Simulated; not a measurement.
# Sm2Ni2Al8, a composed functional: a self-consistent calculation at fixed positions

Program: an electronic-structure code (development build), plane waves with its own PAW datasets. The cell matches entry 8100093 of the Crystallography Open Database, at 1.011 times its volume per atom.

## Input

Lengths are in Å, energies in eV and positions fractional. Keys for the starting density, mixing and convergence are left out.

```yaml
crystal:
  lattice:
    - [4.110159, 0.0, 0.0]
    - [2.05508, -7.820223, 0.0]
    - [0.0, 0.0, -6.634793]
  atoms:
    - { symbol: Sm, position: [0.38404, 0.23192, 0.75] }
    - { symbol: Sm, position: [0.61596, 0.76808, 0.25] }
    - { symbol: Ni, position: [0.72547, 0.54906, 0.75] }
    - { symbol: Ni, position: [0.27453, 0.45094, 0.25] }
    - { symbol: Al, position: [0.19004, 0.61992, 0.9473] }
    - { symbol: Al, position: [0.80996, 0.38008, 0.4473] }
    - { symbol: Al, position: [0.80996, 0.38008, 0.0527] }
    - { symbol: Al, position: [0.19004, 0.61992, 0.5527] }
    - { symbol: Al, position: [0.578, 0.844, 0.75] }
    - { symbol: Al, position: [0.422, 0.156, 0.25] }
    - { symbol: Al, position: [0.0, 0.0, 0.0] }
    - { symbol: Al, position: [0.0, 0.0, 0.5] }
kpoints:
  mp_grid: { grid: [5, 3, 3], shift: [0.0, 0.0, 0.5] }
magnetization:
  spin_polarized: false
scf:
  occupations: { method: methfessel_paxton, width: 0.0225 }
  lower_state_search: "off"
hamiltonian:
  pseudopotentials: { kind: paw }
  xc: { exchange: slater, correlation: pbe }
basis:
  ecutwfc: 420
```

## Result

- Free energy: -31437.2446 eV per cell, -2619.7704 eV per atom (its zero depends on the PAW datasets)
- Energy extrapolated to zero smearing: -31437.2449 eV per cell
- Valence electrons: 92
- k-points at the start of the run: 16
- Spin: not polarised

Electrons near each atom are the smooth valence density's integral over a sphere (radii in Å: Sm 1.40, Ni 1.38, Al 1.40). The spheres may overlap, only waves up to 11 Å⁻¹ are summed, and the values aren't ionic charges.

| Atom | Electrons |
|---|---|
| Sm 1 | 13.75 |
| Sm 2 | 13.75 |
| Ni 3 | 18.01 |
| Ni 4 | 18.01 |
| Al 5 | 2.29 |
| Al 6 | 2.29 |
| Al 7 | 2.29 |
| Al 8 | 2.29 |
| Al 9 | 2.13 |
| Al 10 | 2.13 |
| Al 11 | 1.94 |
| Al 12 | 1.94 |

Long-wave Fourier components of the smooth valence density, as its integral over the cell times exp(-iG·r), in electrons:

| h k l | d, Å | Re | Im |
|---|---|---|---|
| 0 1 0 | 7.820 | -29.1 | 0.00 |
| 0 1 1 | 5.059 | 10.7 | 0.00 |
| 0 1 -1 | 5.059 | -10.7 | 0.00 |
| 1 0 0 | 3.975 | -18.9 | 0.00 |
| 1 1 0 | 3.975 | -18.9 | 0.00 |
| 0 2 0 | 3.910 | 5.51 | 0.00 |
| 1 0 1 | 3.410 | -15.5 | 0.00 |
| 1 0 -1 | 3.410 | 15.5 | 0.00 |
| 1 1 1 | 3.410 | 15.5 | 0.00 |
| 1 1 -1 | 3.410 | -15.5 | 0.00 |
| 0 2 1 | 3.369 | 20.6 | 0.00 |
| 0 2 -1 | 3.369 | -20.6 | 0.00 |
| 0 0 2 | 3.317 | -45.2 | 0.00 |
| 1 -1 0 | 3.228 | 21.9 | 0.00 |

This state isn't known to be the ground state.
